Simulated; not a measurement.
# Si2LuPt2, r2SCAN: a self-consistent calculation at fixed positions

Program: an electronic-structure code (development build), plane waves with its own PAW datasets. The cell is a slab in vacuum. It was generated, and needn't be a real material.

## Input

Lengths are in Å, energies in eV and positions fractional. Keys for the starting density, mixing and convergence are left out.

```yaml
crystal:
  lattice:
    - [4.026809, 0.0, 0.0]
    - [0.23403, 4.018761, 0.0]
    - [0.0, 0.0, 20.72783883]
  atoms:
    - { symbol: Si, position: [0.768112, 0.206877, 0.58992348] }
    - { symbol: Si, position: [0.88053, 0.164431, 0.4599686] }
    - { symbol: Lu, position: [0.29746, 0.739271, 0.51975989] }
    - { symbol: Pt, position: [0.857136, 0.698466, 0.41895958] }
    - { symbol: Pt, position: [0.318433, 0.284009, 0.41007652] }
kpoints:
  mp_grid: { grid: [5, 5, 1], shift: [0.0, 0.0, 0.0] }
magnetization:
  spin_polarized: false
scf:
  occupations: { method: methfessel_paxton, width: 0.0197 }
  lower_state_search: "off"
hamiltonian:
  pseudopotentials: { kind: paw }
  xc: r2scan
efield:
  axis: 3
  dipole_correction: true
basis:
  ecutwfc: 500
```

## Result

- Free energy: -41094.5535 eV per cell, -8218.9107 eV per atom (its zero depends on the PAW datasets)
- Energy extrapolated to zero smearing: -41094.5534 eV per cell
- Valence electrons: 69
- k-points at the start of the run: 13
- Spin: not polarised

Electrons near each atom are the smooth valence density's integral over a sphere (radii in Å: Si 1.40, Lu 1.40, Pt 1.40). The spheres may overlap, only waves up to 11 Å⁻¹ are summed, and the values aren't ionic charges.

| Atom | Electrons |
|---|---|
| Si 1 | 2.88 |
| Si 2 | 4.93 |
| Lu 3 | 22.83 |
| Pt 4 | 17.53 |
| Pt 5 | 17.34 |

Long-wave Fourier components of the smooth valence density, as its integral over the cell times exp(-iG·r), in electrons:

| h k l | d, Å | Re | Im |
|---|---|---|---|
| 0 0 1 | 20.728 | -62.2 | -14.0 |
| 0 0 2 | 10.364 | 44.2 | 22.7 |
| 0 0 3 | 6.909 | -21.9 | -23.1 |
| 0 0 4 | 5.182 | 2.38 | 15.1 |
| 0 0 5 | 4.146 | 9.26 | -1.78 |
| 1 0 0 | 4.020 | -1.27 | -17.3 |
| 0 1 0 | 4.019 | -6.83 | 15.8 |
| 1 0 1 | 3.946 | 1.74 | 14.9 |
| 1 0 -1 | 3.946 | 1.35 | 18.9 |
| 0 1 1 | 3.945 | 3.30 | -12.9 |
| 0 1 -1 | 3.945 | 8.57 | -19.7 |
| 1 0 2 | 3.748 | -3.71 | -11.9 |
| 1 0 -2 | 3.748 | -0.88 | -19.5 |
| 0 1 2 | 3.747 | 1.28 | 11.9 |

This state isn't known to be the ground state.
